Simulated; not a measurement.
# Ir2Ag2Se2, r2SCAN0: a self-consistent calculation at fixed positions

Program: an electronic-structure code (development build), plane waves with its own PAW datasets. The cell is a known structure type with other elements put in, at an estimated volume. It was generated, and needn't be a real material.

## Input

Lengths are in Å, energies in eV and positions fractional. Keys for the starting density, mixing and convergence are left out.

```yaml
crystal:
  lattice:
    - [4.088525, 0.0, 0.0]
    - [0.0, 4.053665, 0.0]
    - [0.0, 0.0, 6.284675]
  atoms:
    - { symbol: Ir, position: [0.25, 0.75, 0.105] }
    - { symbol: Ir, position: [0.75, 0.25, 0.895] }
    - { symbol: Ag, position: [0.25, 0.25, 0.449] }
    - { symbol: Ag, position: [0.75, 0.75, 0.551] }
    - { symbol: Se, position: [0.25, 0.25, 0.873] }
    - { symbol: Se, position: [0.75, 0.75, 0.127] }
kpoints:
  mp_grid: { grid: [3, 3, 2], shift: [0, 0, 0] }
magnetization:
  spin_polarized: false
scf:
  occupations: { method: fermi_dirac }
hamiltonian:
  pseudopotentials: { kind: paw }
  xc: r2scan0
basis:
  ecutwfc: 500
```

## Result

The hybrid ran on the mesh above. Its free energy and density were then corrected to a 5×5×3 mesh, by adding the change that an r2SCAN run showed between the two meshes.

- Free energy: -50043.9446 eV per cell, -8340.6574 eV per atom (its zero depends on the PAW datasets)
- Valence electrons: 104
- k-points at the start of the run: 8
- Spin: not polarised

Electrons near each atom are the smooth valence density's integral over a sphere (radii in Å: Ir 1.40, Ag 1.40, Se 1.40). The spheres may overlap, only waves up to 11 Å⁻¹ are summed, and the values aren't ionic charges.

| Atom | Electrons |
|---|---|
| Ir 1 | 17.05 |
| Ir 2 | 17.05 |
| Ag 3 | 18.03 |
| Ag 4 | 18.03 |
| Se 5 | 16.53 |
| Se 6 | 16.53 |

Long-wave Fourier components of the smooth valence density, as its integral over the cell times exp(-iG·r), in electrons:

| h k l | d, Å | Re | Im |
|---|---|---|---|
| 0 0 1 | 6.285 | 11.1 | 0.00 |
| 1 0 1 | 3.427 | -5.84 | 0.00 |
| 1 0 -1 | 3.427 | 5.84 | 0.00 |
| 0 1 1 | 3.406 | 21.8 | 0.00 |
| 0 1 -1 | 3.406 | -21.8 | 0.00 |
| 0 0 2 | 3.142 | 25.6 | 0.00 |
| 1 1 0 | 2.879 | -26.3 | 0.00 |
| 1 -1 0 | 2.879 | 26.3 | 0.00 |
| 1 1 1 | 2.617 | 21.5 | 0.00 |
| 1 1 -1 | 2.617 | 21.5 | 0.00 |
| 1 -1 1 | 2.617 | -21.5 | 0.00 |
| 1 -1 -1 | 2.617 | -21.5 | 0.00 |
| 1 0 2 | 2.491 | 16.2 | 0.00 |
| 1 0 -2 | 2.491 | -16.2 | 0.00 |

This state isn't known to be the ground state.
